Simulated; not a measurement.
# KAlO2, Hartree-Fock: a self-consistent calculation at fixed positions

Program: an electronic-structure code (development build), plane waves with its own PAW datasets. The cell is a known structure type with other elements put in, at an estimated volume. It was generated, and needn't be a real material.

## Input

Lengths are in Å, energies in eV and positions fractional. Keys for the starting density, mixing and convergence are left out.

```yaml
crystal:
  lattice:
    - [1.575664, 2.72913, 0.0]
    - [-1.575664, 2.72913, 0.0]
    - [0.0, -1.81942, 5.816256]
  atoms:
    - { symbol: K, position: [0.0, 0.0, 0.0] }
    - { symbol: Al, position: [0.5, 0.5, 0.5] }
    - { symbol: O, position: [0.228, 0.228, 0.684] }
    - { symbol: O, position: [0.772, 0.772, 0.316] }
kpoints:
  mp_grid: { grid: [4, 4, 2], shift: [0, 0, 0] }
magnetization:
  spin_polarized: false
scf:
  occupations: { method: gaussian, width: 0.0353 }
hamiltonian:
  pseudopotentials: { kind: paw }
  xc: hf
basis:
  ecutwfc: 420
```

## Result

The hybrid ran on the mesh above. Its free energy and density were then corrected to a 7×7×3 mesh, by adding the change that a PBE run showed between the two meshes.

- Free energy: -3170.9289 eV per cell, -792.7322 eV per atom (its zero depends on the PAW datasets)
- Valence electrons: 24
- k-points at the start of the run: 14
- Spin: not polarised

Electrons near each atom are the smooth valence density's integral over a sphere (radii in Å: K 1.40, Al 1.40, O 0.95). The spheres may overlap, only waves up to 11 Å⁻¹ are summed, and the values aren't ionic charges.

| Atom | Electrons |
|---|---|
| K 1 | 7.98 |
| Al 2 | 2.22 |
| O 3 | 5.81 |
| O 4 | 5.81 |

Long-wave Fourier components of the smooth valence density, as the integral over the cell of the density times exp(-iG·r), in electrons:

| h k l | d, Å | Re | Im |
|---|---|---|---|
| 0 0 1 | 5.816 | 1.03 | 0.00 |
| 0 0 2 | 2.908 | -0.97 | 0.00 |
| 1 1 -1 | 2.696 | 5.60 | 0.00 |
| 0 1 0 | 2.696 | 5.60 | 0.00 |
| 1 0 0 | 2.696 | 5.60 | 0.00 |
| 1 1 0 | 2.605 | -3.55 | 0.00 |
| 0 1 -1 | 2.605 | -3.55 | 0.00 |
| 1 0 -1 | 2.605 | -3.55 | 0.00 |
| 1 1 -2 | 2.314 | 10.1 | 0.00 |
| 0 1 1 | 2.314 | 10.1 | 0.00 |
| 1 0 1 | 2.314 | 10.1 | 0.00 |
| 1 1 1 | 2.150 | 7.70 | 0.00 |
| 0 1 -2 | 2.150 | 7.70 | 0.00 |
| 1 0 -2 | 2.150 | 7.70 | 0.00 |

This state isn't known to be the ground state.
